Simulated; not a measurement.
# V2As2Na2O10, a composed functional: a self-consistent calculation at fixed positions

Program: an electronic-structure code (development build), plane waves with its own PAW datasets. The cell is a known structure type with other elements put in, at an estimated volume. It was generated, and needn't be a real material.

## Input

Lengths are in Å, energies in eV and positions fractional. Keys for the starting density, mixing and convergence are left out.

```yaml
crystal:
  lattice:
    - [6.674529, 0.0, 0.0]
    - [0.0, 8.652172, 0.0]
    - [-3.104306, 0.0, 6.585946]
  atoms:
    - { symbol: V, position: [0.7464, 0.2617, 0.0285] }
    - { symbol: V, position: [0.2536, 0.7617, 0.9715] }
    - { symbol: As, position: [0.2495, 0.4344, 0.2487] }
    - { symbol: As, position: [0.7505, 0.9344, 0.7513] }
    - { symbol: Na, position: [0.2473, 0.4129, 0.7167] }
    - { symbol: Na, position: [0.7527, 0.9129, 0.2833] }
    - { symbol: O, position: [0.7486, 0.1793, 0.7472] }
    - { symbol: O, position: [0.2514, 0.6793, 0.2528] }
    - { symbol: O, position: [0.8479, 0.0392, 0.1301] }
    - { symbol: O, position: [0.1521, 0.5392, 0.8699] }
    - { symbol: O, position: [0.0612, 0.3282, 0.0919] }
    - { symbol: O, position: [0.9388, 0.8282, 0.9081] }
    - { symbol: O, position: [0.6439, 0.463, 0.8664] }
    - { symbol: O, position: [0.3561, 0.963, 0.1336] }
    - { symbol: O, position: [0.4282, 0.1793, 0.8994] }
    - { symbol: O, position: [0.5718, 0.6793, 0.1006] }
kpoints:
  mp_grid: { grid: [3, 2, 3], shift: [0.0, 0.5, 0.0] }
magnetization:
  spin_polarized: false
scf:
  occupations: { method: cold, width: 0.0201 }
  lower_state_search: "off"
hamiltonian:
  pseudopotentials: { kind: paw }
  xc: { exchange: r2scan, correlation: pbe }
basis:
  ecutwfc: 500
```

## Result

- Free energy: -24203.8585 eV per cell, -1512.7412 eV per atom (its zero depends on the PAW datasets)
- Energy extrapolated to zero smearing: -24203.8591 eV per cell
- Valence electrons: 134
- k-points at the start of the run: 5
- Spin: not polarised

Electrons near each atom are the smooth valence density's integral over a sphere (radii in Å: V 1.40, As 1.40, Na 1.40, O 0.95). The spheres may overlap, only waves up to 11 Å⁻¹ are summed, and the values aren't ionic charges.

| Atom | Electrons |
|---|---|
| V 1 | 11.99 |
| V 2 | 11.99 |
| As 3 | 14.72 |
| As 4 | 14.72 |
| Na 5 | 8.67 |
| Na 6 | 8.67 |
| O 7 | 5.44 |
| O 8 | 5.44 |
| O 9 | 5.52 |
| O 10 | 5.52 |
| O 11 | 5.87 |
| O 12 | 5.87 |
| O 13 | 5.38 |
| O 14 | 5.38 |
| O 15 | 5.38 |
| O 16 | 5.38 |

Long-wave Fourier components of the smooth valence density, as its integral over the cell times exp(-iG·r), in electrons:

| h k l | d, Å | Re | Im |
|---|---|---|---|
| 0 0 1 | 6.586 | 53.7 | 0.00 |
| 1 0 0 | 6.037 | -0.77 | 0.00 |
| 1 0 -1 | 5.868 | 17.2 | 0.00 |
| 0 1 1 | 5.240 | 5.06 | 4.33 |
| 0 1 -1 | 5.240 | -5.06 | -4.33 |
| 1 1 0 | 4.951 | 8.87 | 39.2 |
| 1 -1 0 | 4.951 | -8.87 | 39.2 |
| 1 1 -1 | 4.856 | 30.2 | -3.89 |
| 1 -1 -1 | 4.856 | -30.2 | -3.89 |
| 0 2 0 | 4.326 | 3.18 | 25.0 |
| 1 0 1 | 3.728 | -14.2 | 0.00 |
| 0 2 1 | 3.616 | -16.4 | 0.59 |
| 0 2 -1 | 3.616 | -16.4 | 0.59 |
| 1 0 -2 | 3.609 | -1.46 | 0.00 |

This state isn't known to be the ground state.
